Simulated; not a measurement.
# In4Eu2, PBE: a self-consistent calculation at fixed positions

Program: an electronic-structure code (development build), plane waves with its own PAW datasets. The cell is strained, with displaced atoms. It was generated, and needn't be a real material.

## Input

Lengths are in Å, energies in eV and positions fractional. Keys for the starting density, mixing and convergence are left out.

```yaml
crystal:
  lattice:
    - [5.042583, 0.012688, -0.012311]
    - [-2.510303, 4.349218, 0.024427]
    - [-0.019472, 0.033371, 7.988188]
  atoms:
    - { symbol: In, position: [0.285075, 0.647451, 0.449785] }
    - { symbol: In, position: [0.698044, 0.369779, 0.001353] }
    - { symbol: In, position: [0.318893, 0.660445, 0.016557] }
    - { symbol: In, position: [0.737685, 0.350438, 0.529727] }
    - { symbol: Eu, position: [0.976921, 0.904224, 0.245413] }
    - { symbol: Eu, position: [0.991681, 0.006486, 0.728261] }
kpoints:
  mp_grid: { grid: [4, 4, 3], shift: [0.0, 0.0, 0.0] }
magnetization:
  spin_polarized: false
scf:
  occupations: { method: fermi_dirac }
  lower_state_search: "off"
hamiltonian:
  pseudopotentials: { kind: paw }
  xc: pbe
basis:
  ecutwfc: 420
```

## Result

- Free energy: -39912.2088 eV per cell, -6652.0348 eV per atom (its zero depends on the PAW datasets)
- Energy extrapolated to zero smearing: -39911.3125 eV per cell
- Valence electrons: 86
- k-points at the start of the run: 26
- Spin: not polarised

Electrons near each atom are the smooth valence density's integral over a sphere (radii in Å: In 1.40, Eu 1.40). The spheres may overlap, only waves up to 11 Å⁻¹ are summed, and the values aren't ionic charges.

| Atom | Electrons |
|---|---|
| In 1 | 11.60 |
| In 2 | 11.52 |
| In 3 | 11.51 |
| In 4 | 11.60 |
| Eu 5 | 14.77 |
| Eu 6 | 14.70 |

Long-wave Fourier components of the smooth valence density, as its integral over the cell times exp(-iG·r), in electrons:

| h k l | d, Å | Re | Im |
|---|---|---|---|
| 0 0 1 | 7.988 | -0.94 | -2.97 |
| 1 0 0 | 4.374 | 14.7 | 3.10 |
| 0 1 0 | 4.355 | -0.87 | 7.67 |
| 1 -1 0 | 4.354 | -0.19 | -3.73 |
| 0 0 2 | 3.994 | 11.4 | -3.91 |
| 0 1 1 | 3.837 | 9.59 | 4.77 |
| 1 -1 -1 | 3.837 | 4.13 | -3.64 |
| 1 0 -1 | 3.836 | -1.19 | -1.01 |
| 1 0 1 | 3.836 | -9.59 | 0.79 |
| 0 1 -1 | 3.811 | -13.3 | -1.58 |
| 1 -1 1 | 3.810 | -0.32 | 0.64 |
| 0 1 2 | 2.956 | -37.9 | -8.13 |
| 1 -1 -2 | 2.956 | -30.2 | 5.86 |
| 1 0 -2 | 2.949 | -31.6 | 2.80 |

This state isn't known to be the ground state.
